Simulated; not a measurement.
# Al4Pt4Dy4, r2SCAN: a self-consistent calculation at fixed positions

Program: an electronic-structure code (development build), plane waves with its own PAW datasets. The cell is a known structure type with other elements put in, at an estimated volume. It was generated, and needn't be a real material.

## Input

Lengths are in Å, energies in eV and positions fractional. Keys for the starting density, mixing and convergence are left out.

```yaml
crystal:
  lattice:
    - [6.995924, 0.0, 0.0]
    - [0.0, 4.34126, 0.0]
    - [0.0, 0.0, 7.554239]
  atoms:
    - { symbol: Al, position: [0.1452, 0.25, 0.0688] }
    - { symbol: Al, position: [0.3548, 0.75, 0.5688] }
    - { symbol: Al, position: [0.6452, 0.25, 0.4312] }
    - { symbol: Al, position: [0.8548, 0.75, 0.9312] }
    - { symbol: Pt, position: [0.2848, 0.25, 0.3889] }
    - { symbol: Pt, position: [0.2152, 0.75, 0.8889] }
    - { symbol: Pt, position: [0.7848, 0.25, 0.1111] }
    - { symbol: Pt, position: [0.7152, 0.75, 0.6111] }
    - { symbol: Dy, position: [0.0287, 0.25, 0.6819] }
    - { symbol: Dy, position: [0.4713, 0.75, 0.1819] }
    - { symbol: Dy, position: [0.5287, 0.25, 0.8181] }
    - { symbol: Dy, position: [0.9713, 0.75, 0.3181] }
kpoints:
  mp_grid: { grid: [3, 4, 3], shift: [0.5, 0.0, 0.5] }
magnetization:
  spin_polarized: false
scf:
  occupations: { method: cold, width: 0.0524 }
hamiltonian:
  pseudopotentials: { kind: paw }
  xc: r2scan
basis:
  ecutwfc: 500
```

## Result

- Free energy: -94775.9846 eV per cell, -7897.9987 eV per atom (its zero depends on the PAW datasets)
- Energy extrapolated to zero smearing: -94775.9759 eV per cell
- Valence electrons: 164
- k-points at the start of the run: 19 (the crystal's symmetry wasn't imposed)
- Spin: not polarised

Electrons near each atom are the smooth valence density's integral over a sphere (radii in Å: Al 1.40, Pt 1.40, Dy 1.40). The spheres may overlap, only waves up to 11 Å⁻¹ are summed, and the values aren't ionic charges.

| Atom | Electrons |
|---|---|
| Al 1 | 2.35 |
| Al 2 | 2.35 |
| Al 3 | 2.35 |
| Al 4 | 2.35 |
| Pt 5 | 17.23 |
| Pt 6 | 17.23 |
| Pt 7 | 17.23 |
| Pt 8 | 17.23 |
| Dy 9 | 17.92 |
| Dy 10 | 17.92 |
| Dy 11 | 17.92 |
| Dy 12 | 17.92 |

Long-wave Fourier components of the smooth valence density, as its integral over the cell times exp(-iG·r), in electrons:

| h k l | d, Å | Re | Im |
|---|---|---|---|
| 1 0 1 | 5.133 | -13.1 | 0.00 |
| 1 0 -1 | 5.133 | -13.1 | 0.00 |
| 0 0 2 | 3.777 | -26.4 | 0.00 |
| 0 1 1 | 3.764 | 17.6 | 0.00 |
| 0 1 -1 | 3.764 | -17.6 | 0.00 |
| 2 0 0 | 3.498 | 6.19 | 0.00 |
| 1 0 2 | 3.324 | 36.7 | 0.00 |
| 1 0 -2 | 3.324 | -36.7 | 0.00 |
| 1 1 1 | 3.315 | 37.4 | 0.00 |
| 1 1 -1 | 3.315 | 37.4 | 0.00 |
| 1 -1 1 | 3.315 | -37.4 | 0.00 |
| 1 -1 -1 | 3.315 | -37.4 | 0.00 |
| 2 0 1 | 3.174 | 28.3 | 0.00 |
| 2 0 -1 | 3.174 | -28.3 | 0.00 |

This state isn't known to be the ground state.
